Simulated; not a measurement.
# Au2Pd2, a composed functional: a self-consistent calculation at fixed positions

Program: an electronic-structure code (development build), plane waves with its own PAW datasets. The cell is a known structure type with other elements put in, at an estimated volume. It was generated, and needn't be a real material.

## Input

Lengths are in Å, energies in eV and positions fractional. Keys for the starting density, mixing and convergence are left out.

```yaml
crystal:
  lattice:
    - [4.324228, 0.0, 0.0]
    - [0.0, 4.324228, 0.0]
    - [0.0, 0.0, 3.528992]
  atoms:
    - { symbol: Au, position: [0.0, 0.5, 0.5] }
    - { symbol: Au, position: [0.5, 0.0, 0.5] }
    - { symbol: Pd, position: [0.0, 0.0, 0.0] }
    - { symbol: Pd, position: [0.5, 0.5, 0.0] }
kpoints:
  mp_grid: { grid: [3, 3, 4], shift: [0, 0, 0] }
magnetization:
  spin_polarized: false
scf:
  occupations: { method: fermi_dirac }
hamiltonian:
  pseudopotentials: { kind: paw }
  xc:
    exchange: pbe
    correlation: pbe
    exx: { coeff: 0.14, omega: 0.196 }
basis:
  ecutwfc: 420
```

## Result

The hybrid ran on the mesh above. Its free energy and density were then corrected to a 4×4×5 mesh, by adding the change that a PBE run showed between the two meshes.

- Free energy: -40250.6992 eV per cell, -10062.6748 eV per atom (its zero depends on the PAW datasets)
- Valence electrons: 74
- k-points at the start of the run: 9
- Spin: not polarised

Electrons near each atom are the smooth valence density's integral over a sphere (radii in Å: Au 1.40, Pd 1.40). The spheres may overlap, only waves up to 11 Å⁻¹ are summed, and the values aren't ionic charges.

| Atom | Electrons |
|---|---|
| Au 1 | 17.88 |
| Au 2 | 17.88 |
| Pd 3 | 17.28 |
| Pd 4 | 17.28 |

Long-wave Fourier components of the smooth valence density, as the integral over the cell of the density times exp(-iG·r), in electrons:

| h k l | d, Å | Re | Im |
|---|---|---|---|
| 0 0 1 | 3.529 | -0.43 | 0.00 |
| 1 1 0 | 3.058 | -0.14 | 0.00 |
| 1 -1 0 | 3.058 | -0.14 | 0.00 |
| 1 1 1 | 2.311 | 35.6 | 0.00 |
| 1 1 -1 | 2.311 | 35.6 | 0.00 |
| 1 -1 1 | 2.311 | 35.6 | 0.00 |
| 1 -1 -1 | 2.311 | 35.6 | 0.00 |
| 0 2 0 | 2.162 | 32.6 | 0.00 |
| 2 0 0 | 2.162 | 32.6 | 0.00 |
| 0 2 1 | 1.844 | 0.82 | 0.00 |
| 0 2 -1 | 1.844 | 0.82 | 0.00 |
| 2 0 1 | 1.844 | 0.82 | 0.00 |
| 2 0 -1 | 1.844 | 0.82 | 0.00 |
| 0 0 2 | 1.764 | 23.3 | 0.00 |

This state isn't known to be the ground state.
